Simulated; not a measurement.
# Eu2Lu2Cu2Te6, a composed functional: a self-consistent calculation at fixed positions

Program: an electronic-structure code (development build), plane waves with its own PAW datasets. The cell is strained, with displaced atoms. It was generated, and needn't be a real material.

## Input

Lengths are in Å, energies in eV and positions fractional. Keys for the starting density, mixing and convergence are left out.

```yaml
crystal:
  lattice:
    - [4.323817, -0.018313, -0.010969]
    - [2.192378, -7.271344, 0.003297]
    - [0.028401, 0.013665, -11.173046]
  atoms:
    - { symbol: Eu, position: [0.834638, 0.476052, 0.7618] }
    - { symbol: Eu, position: [0.249147, 0.507766, 0.263106] }
    - { symbol: Lu, position: [0.007262, 0.018645, 0.985386] }
    - { symbol: Lu, position: [0.034656, 0.994772, 0.52438] }
    - { symbol: Cu, position: [0.5042, 0.041706, 0.771967] }
    - { symbol: Cu, position: [0.564185, 0.921424, 0.250061] }
    - { symbol: Te, position: [0.104337, 0.809161, 0.750331] }
    - { symbol: Te, position: [0.957908, 0.18283, 0.273729] }
    - { symbol: Te, position: [0.320668, 0.287808, 0.92505] }
    - { symbol: Te, position: [0.677462, 0.709847, 0.44106] }
    - { symbol: Te, position: [0.648505, 0.712272, 0.082497] }
    - { symbol: Te, position: [0.318898, 0.304341, 0.553087] }
kpoints:
  mp_grid: { grid: [4, 3, 2], shift: [0.0, 0.5, 0.0] }
magnetization:
  spin_polarized: false
scf:
  occupations: { method: fermi_dirac }
  lower_state_search: standard
hamiltonian:
  pseudopotentials: { kind: paw }
  xc: { exchange: r2scan, correlation: pbe }
basis:
  ecutwfc: 500
```

## Result

- Free energy: -102268.1176 eV per cell, -8522.3431 eV per atom (its zero depends on the PAW datasets)
- Energy extrapolated to zero smearing: -102267.9642 eV per cell
- Valence electrons: 218
- k-points at the start of the run: 14
- Spin: not polarised

Electrons near each atom are the smooth valence density's integral over a sphere (radii in Å: Eu 1.40, Lu 1.40, Cu 1.40, Te 1.40). The spheres may overlap, only waves up to 11 Å⁻¹ are summed, and the values aren't ionic charges.

| Atom | Electrons |
|---|---|
| Eu 1 | 14.76 |
| Eu 2 | 14.68 |
| Lu 3 | 22.71 |
| Lu 4 | 22.71 |
| Cu 5 | 18.42 |
| Cu 6 | 18.46 |
| Te 7 | 14.29 |
| Te 8 | 14.21 |
| Te 9 | 14.34 |
| Te 10 | 14.24 |
| Te 11 | 14.24 |
| Te 12 | 14.19 |

Long-wave Fourier components of the smooth valence density, as its integral over the cell times exp(-iG·r), in electrons:

| h k l | d, Å | Re | Im |
|---|---|---|---|
| 0 0 1 | 11.173 | -1.47 | 4.66 |
| 0 1 0 | 7.262 | 45.2 | 1.06 |
| 0 1 -1 | 6.096 | -8.86 | -8.80 |
| 0 1 1 | 6.082 | 16.0 | 3.45 |
| 0 0 2 | 5.587 | -10.3 | 10.6 |
| 0 1 -2 | 4.433 | 5.90 | -6.28 |
| 0 1 2 | 4.423 | 25.9 | -5.88 |
| 1 1 0 | 4.154 | -13.5 | -7.06 |
| 1 0 0 | 4.134 | 12.6 | -5.44 |
| 1 1 1 | 3.899 | -12.2 | 1.98 |
| 1 1 -1 | 3.888 | 8.67 | -4.53 |
| 1 0 1 | 3.885 | 7.49 | 12.6 |
| 1 0 -1 | 3.870 | -15.2 | -5.34 |
| 0 0 3 | 3.724 | -9.17 | 13.2 |

This state isn't known to be the ground state.
